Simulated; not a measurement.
# Ge2Au2Y2, r2SCAN: a self-consistent calculation at fixed positions

Program: an electronic-structure code (development build), plane waves with its own PAW datasets. The cell is a known structure type with other elements put in, at an estimated volume, with no exact symmetry. It was generated, and needn't be a real material.

## Input

Lengths are in Å, energies in eV and positions fractional. Keys for the starting density, mixing and convergence are left out.

```yaml
crystal:
  lattice:
    - [2.14570581, 3.76387709, -0.06288285]
    - [-2.1978747, 3.793997, -0.01491957]
    - [-0.07948903, -0.07444408, 7.39727985]
  atoms:
    - { symbol: Ge, position: [0.315107, 0.341315, 0.813361] }
    - { symbol: Ge, position: [0.66613, 0.618484, 0.361256] }
    - { symbol: Au, position: [0.339376, 0.326738, 0.271365] }
    - { symbol: Au, position: [0.655087, 0.657069, 0.720322] }
    - { symbol: "Y", position: [0.030277, 0.987578, 0.02082] }
    - { symbol: "Y", position: [0.963038, 0.968739, 0.521654] }
kpoints:
  mp_grid: { grid: [5, 5, 3], shift: [0.5, 0.0, 0.5] }
magnetization:
  spin_polarized: false
scf:
  occupations: { method: fermi_dirac }
  lower_state_search: "off"
hamiltonian:
  pseudopotentials: { kind: paw }
  xc: r2scan
basis:
  ecutwfc: 500
```

## Result

- Free energy: -42656.9718 eV per cell, -7109.4953 eV per atom (its zero depends on the PAW datasets)
- Energy extrapolated to zero smearing: -42656.9574 eV per cell
- Valence electrons: 88
- k-points at the start of the run: 38
- Spin: not polarised

Electrons near each atom are the smooth valence density's integral over a sphere (radii in Å: Ge 1.40, Au 1.40, Y 1.40). The spheres may overlap, only waves up to 11 Å⁻¹ are summed, and the values aren't ionic charges.

| Atom | Electrons |
|---|---|
| Ge 1 | 13.18 |
| Ge 2 | 13.35 |
| Au 3 | 18.10 |
| Au 4 | 18.17 |
| Y 5 | 8.77 |
| Y 6 | 9.04 |

Long-wave Fourier components of the smooth valence density, as the integral over the cell of the density times exp(-iG·r), in electrons:

| h k l | d, Å | Re | Im |
|---|---|---|---|
| 0 0 1 | 7.395 | -8.92 | 1.95 |
| 0 1 0 | 3.788 | -15.1 | -0.71 |
| 1 1 0 | 3.778 | -8.23 | -0.35 |
| 1 0 0 | 3.742 | -12.2 | -0.59 |
| 0 0 2 | 3.697 | -22.9 | 13.7 |
| 1 1 -1 | 3.393 | -5.32 | 9.52 |
| 0 1 1 | 3.384 | -3.80 | -9.51 |
| 1 0 -1 | 3.379 | 10.0 | -12.4 |
| 0 1 -1 | 3.360 | 13.4 | -8.70 |
| 1 1 1 | 3.337 | 8.00 | 5.46 |
| 1 0 1 | 3.300 | -1.92 | -12.4 |
| 1 1 -2 | 2.670 | 23.1 | 5.63 |
| 1 0 -2 | 2.669 | 18.8 | 13.8 |
| 0 1 2 | 2.658 | 28.4 | -5.39 |

This state isn't known to be the ground state.
